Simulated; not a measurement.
# O4Zr2, a composed functional: a self-consistent calculation at fixed positions

Program: an electronic-structure code (development build), plane waves with its own PAW datasets. The cell matches entry 1525705 of the Crystallography Open Database, at 1.000 times its volume per atom.

## Input

Lengths are in Å, energies in eV and positions fractional. Keys for the starting density, mixing and convergence are left out.

```yaml
crystal:
  lattice:
    - [3.5781, 0.0, 0.0]
    - [0.0, 3.5781, 0.0]
    - [0.0, 0.0, 5.1623]
  atoms:
    - { symbol: O, position: [0.0, 0.5, 0.0484] }
    - { symbol: O, position: [0.0, 0.5, 0.5484] }
    - { symbol: O, position: [0.5, 0.0, 0.4516] }
    - { symbol: O, position: [0.5, 0.0, 0.9516] }
    - { symbol: Zr, position: [0.0, 0.0, 0.0] }
    - { symbol: Zr, position: [0.5, 0.5, 0.5] }
kpoints:
  mp_grid: { grid: [5, 5, 4], shift: [0.0, 0.0, 0.5] }
magnetization:
  spin_polarized: false
scf:
  occupations: { method: fermi_dirac }
  lower_state_search: "off"
hamiltonian:
  pseudopotentials: { kind: paw }
  xc: { exchange: { slater: 0.6, b88: 0.4 }, correlation: lda }
basis:
  ecutwfc: 420
```

## Result

- Free energy: -10543.2712 eV per cell, -1757.2119 eV per atom (its zero depends on the PAW datasets)
- Energy extrapolated to zero smearing: -10543.2712 eV per cell
- Valence electrons: 48
- k-points at the start of the run: 12
- Spin: not polarised

Electrons near each atom are the smooth valence density's integral over a sphere (radii in Å: O 0.95, Zr 1.40). The spheres may overlap, only waves up to 11 Å⁻¹ are summed, and the values aren't ionic charges.

| Atom | Electrons |
|---|---|
| O 1 | 6.03 |
| O 2 | 6.03 |
| O 3 | 6.03 |
| O 4 | 6.03 |
| Zr 5 | 12.03 |
| Zr 6 | 12.03 |

Long-wave Fourier components of the smooth valence density, as its integral over the cell times exp(-iG·r), in electrons:

| h k l | d, Å | Re | Im |
|---|---|---|---|
| 0 1 1 | 2.941 | 11.6 | 0.00 |
| 0 1 -1 | 2.941 | 11.6 | 0.00 |
| 1 0 1 | 2.941 | 11.6 | 0.00 |
| 1 0 -1 | 2.941 | 11.6 | 0.00 |
| 0 0 2 | 2.581 | 23.9 | 0.00 |
| 1 1 0 | 2.530 | -6.65 | 0.00 |
| 1 -1 0 | 2.530 | -6.65 | 0.00 |
| 0 1 2 | 2.093 | 0.00 | 7.57 |
| 0 1 -2 | 2.093 | 0.00 | -7.57 |
| 1 0 2 | 2.093 | 0.00 | -7.57 |
| 1 0 -2 | 2.093 | 0.00 | 7.57 |
| 1 1 2 | 1.807 | -3.49 | 0.00 |
| 1 1 -2 | 1.807 | -3.49 | 0.00 |
| 1 -1 2 | 1.807 | -3.49 | 0.00 |

This state isn't known to be the ground state.
